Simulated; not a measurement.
# Tl2ClSnPt4, PBE: a self-consistent calculation at fixed positions

Program: an electronic-structure code (development build), plane waves with its own PAW datasets. The cell is a known structure type with other elements put in, at an estimated volume. It was generated, and needn't be a real material.

## Input

Lengths are in Å, energies in eV and positions fractional. Keys for the starting density, mixing and convergence are left out.

```yaml
crystal:
  lattice:
    - [-3.741006, 3.741006, 3.204655]
    - [3.741006, -3.741006, 3.204655]
    - [3.741006, 3.741006, -3.204655]
  atoms:
    - { symbol: Tl, position: [0.5, 0.0, 0.5] }
    - { symbol: Tl, position: [0.0, 0.5, 0.5] }
    - { symbol: Cl, position: [0.5, 0.5, 0.0] }
    - { symbol: Sn, position: [0.0, 0.0, 0.0] }
    - { symbol: Pt, position: [0.42166, 0.42166, 0.36418] }
    - { symbol: Pt, position: [0.57834, 0.94252, 0.0] }
    - { symbol: Pt, position: [0.05748, 0.05748, 0.63582] }
    - { symbol: Pt, position: [0.94252, 0.57834, 0.0] }
kpoints:
  mp_grid: { grid: [4, 4, 4], shift: [0.0, 0.0, 0.0] }
magnetization:
  spin_polarized: false
scf:
  occupations: { method: fermi_dirac }
  lower_state_search: "off"
hamiltonian:
  pseudopotentials: { kind: paw }
  xc: pbe
total_charge: -1
basis:
  ecutwfc: 420
```

## Result

- Free energy: -80068.0814 eV per cell, -10008.5102 eV per atom (its zero depends on the PAW datasets)
- Energy extrapolated to zero smearing: -80068.0023 eV per cell
- Valence electrons: 120
- k-points at the start of the run: 13
- Spin: not polarised

Electrons near each atom are the smooth valence density's integral over a sphere (radii in Å: Tl 1.40, Cl 1.28, Sn 1.40, Pt 1.40). The spheres may overlap, only waves up to 11 Å⁻¹ are summed, and the values aren't ionic charges.

| Atom | Electrons |
|---|---|
| Tl 1 | 11.26 |
| Tl 2 | 11.26 |
| Cl 3 | 6.28 |
| Sn 4 | 12.74 |
| Pt 5 | 16.93 |
| Pt 6 | 16.93 |
| Pt 7 | 16.93 |
| Pt 8 | 16.93 |

Long-wave Fourier components of the smooth valence density, as its integral over the cell times exp(-iG·r), in electrons:

| h k l | d, Å | Re | Im |
|---|---|---|---|
| 0 0 1 | 5.291 | 6.69 | 0.00 |
| 1 -1 0 | 5.291 | 6.69 | 0.00 |
| 0 1 0 | 4.867 | 7.36 | 0.00 |
| 0 1 -1 | 4.867 | 7.36 | 0.00 |
| 1 0 0 | 4.867 | 7.36 | 0.00 |
| 1 0 -1 | 4.867 | 7.36 | 0.00 |
| 1 -1 1 | 3.741 | -3.06 | 0.00 |
| 1 -1 -1 | 3.741 | -3.06 | 0.00 |
| 1 1 -1 | 3.205 | -18.6 | 0.00 |
| 0 1 1 | 2.966 | 3.87 | 29.6 |
| 0 1 -2 | 2.966 | 3.87 | 29.6 |
| 1 0 1 | 2.966 | 3.87 | 29.6 |
| 1 0 -2 | 2.966 | 3.87 | 29.6 |
| 1 -2 0 | 2.966 | 3.87 | 29.6 |

This state isn't known to be the ground state.
